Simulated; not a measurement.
# Sn2, a composed functional: a self-consistent calculation at fixed positions

Program: an electronic-structure code (development build), plane waves with its own PAW datasets. The system is an isolated atom, molecule or cluster in a periodic box.

## Input

Lengths are in Å, energies in eV and positions fractional. Keys for the starting density, mixing and convergence are left out.

```yaml
crystal:
  lattice:
    - [8.61721, 0.0, 0.0]
    - [0.0, 11.518894, 0.0]
    - [0.0, 0.0, 10.545235]
  atoms:
    - { symbol: Sn, position: [0.546142, 0.837395, 0.90484] }
    - { symbol: Sn, position: [0.543203, 0.647991, 0.788331] }
kpoints:
  mp_grid: { grid: [1, 1, 1], shift: [0.0, 0.0, 0.0] }
magnetization:
  spin_polarized: false
scf:
  occupations: { method: fermi_dirac }
  lower_state_search: "off"
hamiltonian:
  pseudopotentials: { kind: paw }
  xc: { exchange: r2scan, correlation: pbe }
basis:
  ecutwfc: 500
```

## Result

- Free energy: -12071.3910 eV per cell, -6035.6955 eV per atom (its zero depends on the PAW datasets)
- Energy extrapolated to zero smearing: -12071.2002 eV per cell
- Valence electrons: 28
- k-points at the start of the run: 1
- Spin: not polarised

Electrons near each atom are the smooth valence density's integral over a sphere (radii in Å: Sn 1.40). The spheres may overlap, only waves up to 11 Å⁻¹ are summed, and the values aren't ionic charges.

| Atom | Electrons |
|---|---|
| Sn 1 | 12.16 |
| Sn 2 | 12.16 |

Long-wave Fourier components of the smooth valence density, as its integral over the cell times exp(-iG·r), in electrons:

| h k l | d, Å | Re | Im |
|---|---|---|---|
| 0 1 0 | 11.519 | -1.01 | 22.1 |
| 0 0 1 | 10.545 | 14.1 | 20.3 |
| 1 0 0 | 8.617 | -24.8 | 7.15 |
| 0 1 1 | 7.778 | -12.3 | 7.71 |
| 0 1 -1 | 7.778 | 19.6 | 15.0 |
| 1 1 0 | 6.900 | -4.72 | -19.7 |
| 1 -1 0 | 6.900 | 6.59 | 19.5 |
| 1 0 1 | 6.673 | -17.7 | -14.4 |
| 1 0 -1 | 6.673 | -7.35 | 21.7 |
| 1 1 1 | 5.774 | 8.83 | -9.88 |
| 1 1 -1 | 5.774 | -21.3 | -8.30 |
| 1 -1 1 | 5.774 | -13.6 | 18.4 |
| 1 -1 -1 | 5.774 | 13.1 | 3.76 |
| 0 2 0 | 5.759 | -8.69 | -0.80 |

This state isn't known to be the ground state.
